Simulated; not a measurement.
# O4IPrBi2, a composed functional: a self-consistent calculation at fixed positions

Program: an electronic-structure code (development build), plane waves with its own PAW datasets. The cell is strained, with displaced atoms. It was generated, and needn't be a real material.

## Input

Lengths are in Å, energies in eV and positions fractional. Keys for the starting density, mixing and convergence are left out.

```yaml
crystal:
  lattice:
    - [3.92888, -0.01108, 0.015572]
    - [-0.01108, 3.903618, 0.069885]
    - [0.037739, 0.169369, 9.565035]
  atoms:
    - { symbol: O, position: [0.489884, 0.024279, 0.807431] }
    - { symbol: O, position: [0.022636, 0.429473, 0.823317] }
    - { symbol: O, position: [0.447684, 0.937734, 0.192273] }
    - { symbol: O, position: [0.976458, 0.561845, 0.143825] }
    - { symbol: I, position: [0.008542, 0.965521, 0.512621] }
    - { symbol: Pr, position: [0.988767, 0.012462, 0.007353] }
    - { symbol: Bi, position: [0.510151, 0.52319, 0.704509] }
    - { symbol: Bi, position: [0.507114, 0.569642, 0.301811] }
kpoints:
  mp_grid: { grid: [5, 5, 2], shift: [0.5, 0.5, 0.5] }
magnetization:
  spin_polarized: false
scf:
  occupations: { method: gaussian, width: 0.2424 }
  lower_state_search: "off"
hamiltonian:
  pseudopotentials: { kind: paw }
  xc: { exchange: { rpw86: 0.19, b88: 0.81 }, correlation: lyp }
basis:
  ecutwfc: 420
```

## Result

- Free energy: -41644.1346 eV per cell, -5205.5168 eV per atom (its zero depends on the PAW datasets)
- Energy extrapolated to zero smearing: -41643.9140 eV per cell
- Valence electrons: 84
- k-points at the start of the run: 25
- Spin: not polarised

Electrons near each atom are the smooth valence density's integral over a sphere (radii in Å: O 0.95, I 1.40, Pr 1.40, Bi 1.40). The spheres may overlap, only waves up to 11 Å⁻¹ are summed, and the values aren't ionic charges.

| Atom | Electrons |
|---|---|
| O 1 | 5.68 |
| O 2 | 5.65 |
| O 3 | 5.89 |
| O 4 | 5.68 |
| I 5 | 15.24 |
| Pr 6 | 10.42 |
| Bi 7 | 12.82 |
| Bi 8 | 13.24 |

Long-wave Fourier components of the smooth valence density, as the integral over the cell of the density times exp(-iG·r), in electrons:

| h k l | d, Å | Re | Im |
|---|---|---|---|
| 0 0 1 | 9.560 | -2.17 | 1.59 |
| 0 0 2 | 4.780 | -8.78 | -3.19 |
| 1 0 0 | 3.929 | 0.47 | -1.00 |
| 0 1 0 | 3.902 | 1.38 | 8.50 |
| 0 1 1 | 3.658 | 7.65 | -4.43 |
| 1 0 1 | 3.644 | 2.90 | 1.10 |
| 1 0 -1 | 3.624 | 3.09 | -0.55 |
| 0 1 -1 | 3.568 | -8.46 | -3.65 |
| 0 0 3 | 3.187 | -8.45 | -2.05 |
| 0 1 2 | 3.077 | 28.9 | -3.06 |
| 1 0 2 | 3.047 | 32.2 | -2.86 |
| 1 0 -2 | 3.023 | 31.1 | 4.28 |
| 0 1 -2 | 2.971 | 20.3 | -0.63 |
| 1 -1 0 | 2.777 | 12.1 | 1.01 |

This state isn't known to be the ground state. Spin polarisation was switched off, and a magnetic state may lie much lower.
